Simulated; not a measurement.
# S4Cu4, r2SCAN: a self-consistent calculation at fixed positions

Program: an electronic-structure code (development build), plane waves with its own PAW datasets. The cell is a known structure type with other elements put in, at an estimated volume. It was generated, and needn't be a real material.

## Input

Lengths are in Å, energies in eV and positions fractional. Keys for the starting density, mixing and convergence are left out.

```yaml
crystal:
  lattice:
    - [3.8173167, 0.0, 0.0]
    - [0.0, 10.33667833, 0.0]
    - [0.0, 0.0, 3.70941615]
  atoms:
    - { symbol: S, position: [0.481, 0.8499, 0.25] }
    - { symbol: S, position: [0.519, 0.1501, 0.75] }
    - { symbol: S, position: [0.981, 0.6501, 0.75] }
    - { symbol: S, position: [0.019, 0.3499, 0.25] }
    - { symbol: Cu, position: [0.0765, 0.1232, 0.25] }
    - { symbol: Cu, position: [0.9235, 0.8768, 0.75] }
    - { symbol: Cu, position: [0.5765, 0.3768, 0.75] }
    - { symbol: Cu, position: [0.4235, 0.6232, 0.25] }
kpoints:
  mp_grid: { grid: [5, 2, 5], shift: [0.5, 0.5, 0.5] }
magnetization:
  spin_polarized: false
scf:
  occupations: { method: fermi_dirac }
  lower_state_search: "off"
hamiltonian:
  pseudopotentials: { kind: paw }
  xc: r2scan
basis:
  ecutwfc: 500
```

## Result

- Free energy: -30146.2536 eV per cell, -3768.2817 eV per atom (its zero depends on the PAW datasets)
- Energy extrapolated to zero smearing: -30146.1168 eV per cell
- Valence electrons: 100
- k-points at the start of the run: 9
- Spin: not polarised

Electrons near each atom are the smooth valence density's integral over a sphere (radii in Å: S 1.32, Cu 1.40). The spheres may overlap, only waves up to 11 Å⁻¹ are summed, and the values aren't ionic charges.

| Atom | Electrons |
|---|---|
| S 1 | 5.17 |
| S 2 | 5.17 |
| S 3 | 5.17 |
| S 4 | 5.17 |
| Cu 5 | 18.24 |
| Cu 6 | 18.24 |
| Cu 7 | 18.24 |
| Cu 8 | 18.24 |

Long-wave Fourier components of the smooth valence density, as its integral over the cell times exp(-iG·r), in electrons:

| h k l | d, Å | Re | Im |
|---|---|---|---|
| 0 2 0 | 5.168 | -4.21 | 0.00 |
| 1 1 0 | 3.581 | 31.5 | 0.00 |
| 1 -1 0 | 3.581 | 31.5 | 0.00 |
| 1 2 0 | 3.071 | -26.0 | 0.00 |
| 1 -2 0 | 3.071 | 26.0 | 0.00 |
| 0 2 1 | 3.014 | -48.3 | 0.00 |
| 0 2 -1 | 3.014 | 48.3 | 0.00 |
| 1 0 1 | 2.660 | -26.3 | 0.00 |
| 1 0 -1 | 2.660 | 26.3 | 0.00 |
| 0 4 0 | 2.584 | -60.1 | 0.00 |
| 1 1 1 | 2.576 | -39.4 | 0.00 |
| 1 1 -1 | 2.576 | 39.4 | 0.00 |
| 1 -1 1 | 2.576 | 39.4 | 0.00 |
| 1 -1 -1 | 2.576 | -39.4 | 0.00 |

This state isn't known to be the ground state.
